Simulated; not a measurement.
# Sr2Na2I2, a composed functional: a self-consistent calculation at fixed positions

Program: an electronic-structure code (development build), plane waves with its own PAW datasets. The cell is a known structure type with other elements put in, at an estimated volume. It was generated, and needn't be a real material.

## Input

Lengths are in Å, energies in eV and positions fractional. Keys for the starting density, mixing and convergence are left out.

```yaml
crystal:
  lattice:
    - [4.61879, 0.0, 0.0]
    - [0.0, 4.61879, 0.0]
    - [0.0, 0.0, 8.929027]
  atoms:
    - { symbol: Sr, position: [0.0, 0.5, 0.2] }
    - { symbol: Sr, position: [0.5, 0.0, 0.8] }
    - { symbol: Na, position: [0.0, 0.0, 0.0] }
    - { symbol: Na, position: [0.5, 0.5, 0.0] }
    - { symbol: I, position: [0.0, 0.5, 0.7] }
    - { symbol: I, position: [0.5, 0.0, 0.3] }
kpoints:
  mp_grid: { grid: [2, 2, 1], shift: [0, 0, 0] }
magnetization:
  spin_polarized: false
scf:
  occupations: { method: fermi_dirac, width: 0.0609 }
hamiltonian:
  pseudopotentials: { kind: paw }
  xc:
    exchange: pbe
    correlation: pbe
    exx: [{ coeff: 0.377, omega: 0.933 }, { coeff: 0.031 }]
basis:
  ecutwfc: 420
```

## Result

The hybrid ran on the mesh above. Its free energy and density were then corrected to a 4×4×2 mesh, by adding the change that a PBE run showed between the two meshes.

- Free energy: -25106.1697 eV per cell, -4184.3616 eV per atom (its zero depends on the PAW datasets)
- Valence electrons: 72
- k-points at the start of the run: 3
- Spin: not polarised

Electrons near each atom are the smooth valence density's integral over a sphere (radii in Å: Sr 1.40, Na 1.40, I 1.40). The spheres may overlap, only waves up to 11 Å⁻¹ are summed, and the values aren't ionic charges.

| Atom | Electrons |
|---|---|
| Sr 1 | 8.12 |
| Sr 2 | 8.12 |
| Na 3 | 8.61 |
| Na 4 | 8.61 |
| I 5 | 15.13 |
| I 6 | 15.13 |

Long-wave Fourier components of the smooth valence density, as its integral over the cell times exp(-iG·r), in electrons:

| h k l | d, Å | Re | Im |
|---|---|---|---|
| 0 0 1 | 8.929 | 12.9 | 0.00 |
| 0 0 2 | 4.465 | -16.4 | 0.00 |
| 0 1 1 | 4.102 | 0.00 | -12.3 |
| 0 1 -1 | 4.102 | 0.00 | 12.3 |
| 1 0 1 | 4.102 | 0.00 | 12.3 |
| 1 0 -1 | 4.102 | 0.00 | -12.3 |
| 1 1 0 | 3.266 | -18.0 | 0.00 |
| 1 -1 0 | 3.266 | -18.0 | 0.00 |
| 0 1 2 | 3.210 | 0.00 | 18.5 |
| 0 1 -2 | 3.210 | 0.00 | -18.5 |
| 1 0 2 | 3.210 | 0.00 | -18.5 |
| 1 0 -2 | 3.210 | 0.00 | 18.5 |
| 1 1 1 | 3.067 | 16.8 | 0.00 |
| 1 1 -1 | 3.067 | 16.8 | 0.00 |

This state isn't known to be the ground state.
